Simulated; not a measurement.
# B6Mg3H6K2, PBE: a self-consistent calculation at fixed positions

Program: an electronic-structure code (development build), plane waves with its own PAW datasets. The cell is a stack of two films. It was generated, and needn't be a real material.

## Input

Lengths are in Å, energies in eV and positions fractional. Keys for the starting density, mixing and convergence are left out.

```yaml
crystal:
  lattice:
    - [3.915779, 0.006981, -0.003628]
    - [0.008381, 4.697596, -0.008502]
    - [-0.010005, -0.019531, 10.791417]
  atoms:
    - { symbol: B, position: [0.566211, 0.037093, 0.135688] }
    - { symbol: B, position: [0.846371, 0.898001, 0.219516] }
    - { symbol: B, position: [0.140602, 0.046963, 0.134985] }
    - { symbol: B, position: [0.843247, 0.177396, 0.055047] }
    - { symbol: B, position: [0.853209, 0.896426, 0.044076] }
    - { symbol: B, position: [0.836118, 0.180357, 0.225377] }
    - { symbol: Mg, position: [0.34396, 0.547979, 0.140615] }
    - { symbol: H, position: [0.421686, 0.063667, 0.560803] }
    - { symbol: H, position: [0.42498, 0.050021, 0.886778] }
    - { symbol: H, position: [0.922009, 0.045493, 0.392976] }
    - { symbol: H, position: [0.915646, 0.06221, 0.724503] }
    - { symbol: H, position: [0.410054, 0.551986, 0.400431] }
    - { symbol: H, position: [0.417549, 0.553629, 0.724017] }
    - { symbol: Mg, position: [0.427995, 0.049271, 0.397702] }
    - { symbol: Mg, position: [0.437024, 0.040737, 0.729096] }
    - { symbol: K, position: [0.91994, 0.531502, 0.556248] }
    - { symbol: K, position: [0.93006, 0.536215, 0.894801] }
kpoints:
  mp_grid: { grid: [5, 4, 2], shift: [0.0, 0.5, 0.0] }
magnetization:
  spin_polarized: false
scf:
  occupations: { method: fermi_dirac }
  lower_state_search: "off"
hamiltonian:
  pseudopotentials: { kind: paw }
  xc: pbe
basis:
  ecutwfc: 420
```

## Result

- Free energy: -9866.6525 eV per cell, -580.3913 eV per atom (its zero depends on the PAW datasets)
- Energy extrapolated to zero smearing: -9866.6269 eV per cell
- Valence electrons: 72
- k-points at the start of the run: 20
- Spin: not polarised

Electrons near each atom are the smooth valence density's integral over a sphere (radii in Å: B 1.15, Mg 1.40, H 0.66, K 1.40). The spheres may overlap, only waves up to 11 Å⁻¹ are summed, and the values aren't ionic charges.

| Atom | Electrons |
|---|---|
| B 1 | 4.26 |
| B 2 | 3.93 |
| B 3 | 4.05 |
| B 4 | 4.09 |
| B 5 | 3.86 |
| B 6 | 3.89 |
| Mg 7 | 8.88 |
| H 8 | 0.70 |
| H 9 | 0.65 |
| H 10 | 0.65 |
| H 11 | 0.66 |
| H 12 | 0.60 |
| H 13 | 0.63 |
| Mg 14 | 8.97 |
| Mg 15 | 9.14 |
| K 16 | 7.87 |
| K 17 | 8.02 |

Long-wave Fourier components of the smooth valence density, as its integral over the cell times exp(-iG·r), in electrons:

| h k l | d, Å | Re | Im |
|---|---|---|---|
| 0 0 1 | 10.791 | 3.94 | -5.24 |
| 0 0 2 | 5.396 | -2.10 | -7.83 |
| 0 1 0 | 4.698 | 6.28 | -2.47 |
| 0 1 -1 | 4.313 | -5.13 | 4.81 |
| 0 1 1 | 4.301 | -5.65 | 0.07 |
| 1 0 0 | 3.916 | -5.40 | -2.45 |
| 1 0 -1 | 3.683 | 7.93 | -0.87 |
| 1 0 1 | 3.679 | 2.70 | 3.85 |
| 0 0 3 | 3.597 | -8.64 | -10.8 |
| 0 1 -2 | 3.549 | -11.2 | -3.04 |
| 0 1 2 | 3.537 | -7.35 | 7.12 |
| 1 0 -2 | 3.172 | 11.5 | 5.10 |
| 1 0 2 | 3.166 | 7.32 | 4.46 |
| 1 1 0 | 3.013 | -14.7 | 2.29 |

This state isn't known to be the ground state.
